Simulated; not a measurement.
# Y2Sr2Cu2S6, PBE: a self-consistent calculation at fixed positions

Program: an electronic-structure code (development build), plane waves with its own PAW datasets. The cell is a known structure type with other elements put in, then strained and with its atoms displaced. It was generated, and needn't be a real material.

## Input

Lengths are in Å, energies in eV and positions fractional. Keys for the starting density, mixing and convergence are left out.

```yaml
crystal:
  lattice:
    - [3.896932, 0.019117, -0.006226]
    - [1.916911, -6.627485, -0.089041]
    - [0.01601, -0.133863, -10.282182]
  atoms:
    - { symbol: "Y", position: [0.976717, 0.013922, 0.999127] }
    - { symbol: "Y", position: [0.007194, 0.996266, 0.501457] }
    - { symbol: Sr, position: [0.760984, 0.506844, 0.754915] }
    - { symbol: Sr, position: [0.256781, 0.492652, 0.240111] }
    - { symbol: Cu, position: [0.488754, 0.061999, 0.757554] }
    - { symbol: Cu, position: [0.52332, 0.949083, 0.249011] }
    - { symbol: S, position: [0.351888, 0.277732, 0.92965] }
    - { symbol: S, position: [0.668988, 0.727864, 0.426383] }
    - { symbol: S, position: [0.648008, 0.728259, 0.063545] }
    - { symbol: S, position: [0.347148, 0.283106, 0.568031] }
    - { symbol: S, position: [0.054567, 0.852268, 0.746005] }
    - { symbol: S, position: [0.934074, 0.145951, 0.246036] }
kpoints:
  mp_grid: { grid: [5, 3, 2], shift: [0.0, 0.5, 0.5] }
magnetization:
  spin_polarized: false
scf:
  occupations: { method: fermi_dirac }
hamiltonian:
  pseudopotentials: { kind: paw }
  xc: pbe
basis:
  ecutwfc: 420
```

## Result

- Free energy: -33468.7369 eV per cell, -2789.0614 eV per atom (its zero depends on the PAW datasets)
- Energy extrapolated to zero smearing: -33468.7366 eV per cell
- Valence electrons: 116
- k-points at the start of the run: 15
- Spin: not polarised

Electrons near each atom are the smooth valence density's integral over a sphere (radii in Å: Y 1.40, Sr 1.40, Cu 1.40, S 1.32). The spheres may overlap, only waves up to 11 Å⁻¹ are summed, and the values aren't ionic charges.

| Atom | Electrons |
|---|---|
| Y 1 | 8.89 |
| Y 2 | 8.84 |
| Sr 3 | 8.02 |
| Sr 4 | 7.99 |
| Cu 5 | 18.71 |
| Cu 6 | 18.73 |
| S 7 | 5.44 |
| S 8 | 5.40 |
| S 9 | 5.38 |
| S 10 | 5.35 |
| S 11 | 5.48 |
| S 12 | 5.50 |

Long-wave Fourier components of the smooth valence density, as its integral over the cell times exp(-iG·r), in electrons:

| h k l | d, Å | Re | Im |
|---|---|---|---|
| 0 0 1 | 10.280 | 1.93 | 0.18 |
| 0 1 0 | 6.635 | 38.1 | -1.62 |
| 0 1 1 | 5.642 | 12.1 | -1.86 |
| 0 1 -1 | 5.510 | -11.4 | -0.66 |
| 0 0 2 | 5.140 | -29.6 | 0.89 |
| 0 1 2 | 4.115 | -10.2 | 2.05 |
| 0 1 -2 | 4.013 | -11.1 | -0.69 |
| 1 0 0 | 3.749 | -19.9 | 2.32 |
| 1 1 0 | 3.729 | -22.7 | 3.34 |
| 1 0 -1 | 3.527 | -1.05 | 0.43 |
| 1 1 1 | 3.517 | -4.76 | 0.52 |
| 1 0 1 | 3.517 | -1.66 | 1.51 |
| 1 1 -1 | 3.494 | 3.51 | 0.30 |
| 0 0 3 | 3.426 | -3.51 | 0.39 |

This state isn't known to be the ground state.
